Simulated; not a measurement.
# K2Br4Au2Li4Sb2, a composed functional: a self-consistent calculation at fixed positions

Program: an electronic-structure code (development build), plane waves with its own PAW datasets. The cell is a stack of two films. It was generated, and needn't be a real material.

## Input

Lengths are in Å, energies in eV and positions fractional. Keys for the starting density, mixing and convergence are left out.

```yaml
crystal:
  lattice:
    - [4.851374, 0.008397, -0.000582]
    - [2.418415, -4.205159, -0.002939]
    - [-0.001987, 0.010449, 16.608669]
  atoms:
    - { symbol: K, position: [0.458869, 0.198301, 0.150122] }
    - { symbol: K, position: [0.789559, 0.546944, 0.456081] }
    - { symbol: Br, position: [0.796679, 0.54588, 0.22679] }
    - { symbol: Br, position: [0.120801, 0.868517, 0.530533] }
    - { symbol: Br, position: [0.140627, 0.875222, 0.072067] }
    - { symbol: Br, position: [0.455839, 0.19634, 0.381039] }
    - { symbol: Au, position: [0.949782, 0.783519, 0.739213] }
    - { symbol: Au, position: [0.297207, 0.095156, 0.91435] }
    - { symbol: Li, position: [0.623065, 0.447613, 0.691653] }
    - { symbol: Li, position: [0.961487, 0.780488, 0.875693] }
    - { symbol: Sb, position: [0.308022, 0.102319, 0.779467] }
    - { symbol: Sb, position: [0.61195, 0.444446, 0.961494] }
    - { symbol: Li, position: [0.270611, 0.129095, 0.646484] }
    - { symbol: Li, position: [0.617238, 0.448031, 0.824946] }
kpoints:
  mp_grid: { grid: [4, 4, 1], shift: [0.0, 0.0, 0.5] }
magnetization:
  spin_polarized: false
scf:
  occupations: { method: gaussian, width: 0.0838 }
  lower_state_search: "off"
hamiltonian:
  pseudopotentials: { kind: paw }
  xc:
    exchange: { pbe: { weight: 1.0, kappa: 0.97, mu: 0.2367 } }
    correlation: lyp
basis:
  ecutwfc: 420
```

## Result

- Free energy: -54427.7829 eV per cell, -3887.6988 eV per atom (its zero depends on the PAW datasets)
- Energy extrapolated to zero smearing: -54427.7638 eV per cell
- Valence electrons: 126
- k-points at the start of the run: 10
- Spin: not polarised

Electrons near each atom are the smooth valence density's integral over a sphere (radii in Å: K 1.40, Br 1.40, Au 1.40, Li 1.40, Sb 1.40). The spheres may overlap, only waves up to 11 Å⁻¹ are summed, and the values aren't ionic charges.

| Atom | Electrons |
|---|---|
| K 1 | 7.90 |
| K 2 | 7.90 |
| Br 3 | 6.03 |
| Br 4 | 6.06 |
| Br 5 | 6.05 |
| Br 6 | 6.05 |
| Au 7 | 17.91 |
| Au 8 | 18.14 |
| Li 9 | 2.57 |
| Li 10 | 2.99 |
| Sb 11 | 13.61 |
| Sb 12 | 13.16 |
| Li 13 | 2.91 |
| Li 14 | 3.07 |

Long-wave Fourier components of the smooth valence density, as its integral over the cell times exp(-iG·r), in electrons:

| h k l | d, Å | Re | Im |
|---|---|---|---|
| 0 0 1 | 16.609 | 24.4 | 33.1 |
| 0 0 2 | 8.304 | -5.70 | 19.0 |
| 0 0 3 | 5.536 | -8.66 | -10.2 |
| 1 0 0 | 4.210 | -5.61 | -10.3 |
| 0 1 0 | 4.209 | 10.8 | -5.87 |
| 1 1 0 | 4.197 | -12.9 | -5.58 |
| 0 0 4 | 4.152 | 15.2 | 24.2 |
| 0 1 -1 | 4.082 | 12.7 | -28.5 |
| 1 0 1 | 4.081 | -1.85 | -0.96 |
| 1 0 -1 | 4.080 | -26.9 | -20.4 |
| 0 1 1 | 4.079 | -0.98 | 2.67 |
| 1 1 -1 | 4.070 | 2.66 | -1.83 |
| 1 1 1 | 4.068 | 1.40 | -11.9 |
| 0 1 -2 | 3.756 | -19.6 | -7.97 |

This state isn't known to be the ground state.
